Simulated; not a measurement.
# Tm4InGe4Ni2, a composed functional: a self-consistent calculation at fixed positions

Program: an electronic-structure code (development build), plane waves with its own PAW datasets. The cell is a crystal's, with a point defect. It was generated, and needn't be a real material.

## Input

Lengths are in Å, energies in eV and positions fractional. Keys for the starting density, mixing and convergence are left out.

```yaml
crystal:
  lattice:
    - [0.030082, 4.021603, 0.039075]
    - [7.59609, -1.955846, 0.113849]
    - [2.088387, -0.045731, -6.255796]
  atoms:
    - { symbol: Tm, position: [0.435197, 0.835891, 0.367862] }
    - { symbol: Tm, position: [0.572324, 0.177818, 0.600318] }
    - { symbol: Tm, position: [0.333823, 0.686341, 0.927609] }
    - { symbol: Tm, position: [0.598108, 0.29519, 0.044284] }
    - { symbol: In, position: [0.992892, 0.977567, 0.991702] }
    - { symbol: Ge, position: [0.185488, 0.392672, 0.743537] }
    - { symbol: Ge, position: [0.764736, 0.579752, 0.294397] }
    - { symbol: Ge, position: [0.068493, 0.108411, 0.384142] }
    - { symbol: Ni, position: [0.993558, 0.860224, 0.675718] }
    - { symbol: Ni, position: [0.224836, 0.434402, 0.365382] }
    - { symbol: Ge, position: [0.766898, 0.557204, 0.681026] }
kpoints:
  mp_grid: { grid: [5, 3, 3], shift: [0.5, 0.5, 0.5] }
magnetization:
  spin_polarized: false
scf:
  occupations: { method: fermi_dirac }
  lower_state_search: "off"
hamiltonian:
  pseudopotentials: { kind: paw }
  xc: { exchange: { rpbe: 0.45, pbe: 0.55 }, correlation: lda }
basis:
  ecutwfc: 420
```

## Result

- Free energy: -86724.0906 eV per cell, -7884.0082 eV per atom (its zero depends on the PAW datasets)
- Energy extrapolated to zero smearing: -86723.4305 eV per cell
- Valence electrons: 197
- k-points at the start of the run: 23
- Spin: not polarised

Electrons near each atom are the smooth valence density's integral over a sphere (radii in Å: Tm 1.40, In 1.40, Ge 1.40, Ni 1.38). The spheres may overlap, only waves up to 11 Å⁻¹ are summed, and the values aren't ionic charges.

| Atom | Electrons |
|---|---|
| Tm 1 | 21.05 |
| Tm 2 | 21.18 |
| Tm 3 | 21.14 |
| Tm 4 | 21.17 |
| In 5 | 11.74 |
| Ge 6 | 13.52 |
| Ge 7 | 13.41 |
| Ge 8 | 13.47 |
| Ni 9 | 18.09 |
| Ni 10 | 18.06 |
| Ge 11 | 13.58 |

Long-wave Fourier components of the smooth valence density, as its integral over the cell times exp(-iG·r), in electrons:

| h k l | d, Å | Re | Im |
|---|---|---|---|
| 0 1 0 | 7.261 | -10.8 | 0.72 |
| 0 0 1 | 6.291 | -18.5 | 6.84 |
| 0 1 1 | 5.671 | -11.7 | 4.80 |
| 0 1 -1 | 4.175 | -6.77 | 2.41 |
| 1 0 0 | 3.895 | -13.0 | -11.2 |
| 1 -1 0 | 3.855 | -1.37 | -8.09 |
| 0 2 1 | 3.655 | -11.8 | -8.36 |
| 0 2 0 | 3.630 | -11.6 | 10.2 |
| 1 -1 -1 | 3.441 | -17.6 | -2.33 |
| 1 0 1 | 3.407 | -9.94 | 13.0 |
| 0 1 2 | 3.266 | -7.99 | -25.0 |
| 1 0 -1 | 3.223 | -1.62 | -11.0 |
| 1 -1 1 | 3.152 | 11.7 | -1.93 |
| 0 0 2 | 3.145 | 1.30 | 15.5 |

This state isn't known to be the ground state.
